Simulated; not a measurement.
# Br2H2Sr2, PBE: a self-consistent calculation at fixed positions

Program: an electronic-structure code (development build), plane waves with its own PAW datasets. The cell is a known structure type with other elements put in, then strained and with its atoms displaced. It was generated, and needn't be a real material.

## Input

Lengths are in Å, energies in eV and positions fractional. Keys for the starting density, mixing and convergence are left out.

```yaml
crystal:
  lattice:
    - [4.005126, -0.067786, 0.021083]
    - [-0.067786, 3.996222, 0.034434]
    - [0.037499, 0.061244, 6.852566]
  atoms:
    - { symbol: Br, position: [0.272042, 0.228452, 0.643983] }
    - { symbol: Br, position: [0.746055, 0.725255, 0.361772] }
    - { symbol: H, position: [0.737559, 0.276239, 0.993667] }
    - { symbol: H, position: [0.255747, 0.751925, 0.011518] }
    - { symbol: Sr, position: [0.239817, 0.251657, 0.204664] }
    - { symbol: Sr, position: [0.757692, 0.755598, 0.801668] }
kpoints:
  mp_grid: { grid: [5, 5, 3], shift: [0.0, 0.0, 0.5] }
magnetization:
  spin_polarized: false
scf:
  occupations: { method: fermi_dirac }
  lower_state_search: "off"
hamiltonian:
  pseudopotentials: { kind: paw }
  xc: pbe
basis:
  ecutwfc: 420
```

## Result

- Free energy: -12694.1107 eV per cell, -2115.6851 eV per atom (its zero depends on the PAW datasets)
- Energy extrapolated to zero smearing: -12694.1107 eV per cell
- Valence electrons: 36
- k-points at the start of the run: 38
- Spin: not polarised

Electrons near each atom are the smooth valence density's integral over a sphere (radii in Å: Br 1.40, H 0.66, Sr 1.40). The spheres may overlap, only waves up to 11 Å⁻¹ are summed, and the values aren't ionic charges.

| Atom | Electrons |
|---|---|
| Br 1 | 6.23 |
| Br 2 | 6.23 |
| H 3 | 0.67 |
| H 4 | 0.67 |
| Sr 5 | 8.12 |
| Sr 6 | 8.12 |

Long-wave Fourier components of the smooth valence density, as the integral over the cell of the density times exp(-iG·r), in electrons:

| h k l | d, Å | Re | Im |
|---|---|---|---|
| 0 0 1 | 6.851 | -0.49 | 0.00 |
| 1 0 0 | 4.003 | -0.11 | 0.04 |
| 0 1 0 | 3.994 | -0.07 | 0.00 |
| 0 1 1 | 3.478 | -4.70 | 1.19 |
| 1 0 1 | 3.473 | -4.37 | -0.34 |
| 1 0 -1 | 3.440 | 5.24 | 0.50 |
| 0 0 2 | 3.426 | -8.47 | 0.34 |
| 0 1 -1 | 3.424 | 4.59 | -0.93 |
| 1 -1 0 | 2.877 | 12.5 | -0.98 |
| 1 1 0 | 2.780 | -11.8 | -0.42 |
| 1 -1 -1 | 2.657 | -2.48 | 0.48 |
| 1 -1 1 | 2.648 | -1.29 | 0.45 |
| 0 1 2 | 2.623 | -8.69 | -0.20 |
| 1 0 2 | 2.617 | -9.14 | 0.55 |

This state isn't known to be the ground state.
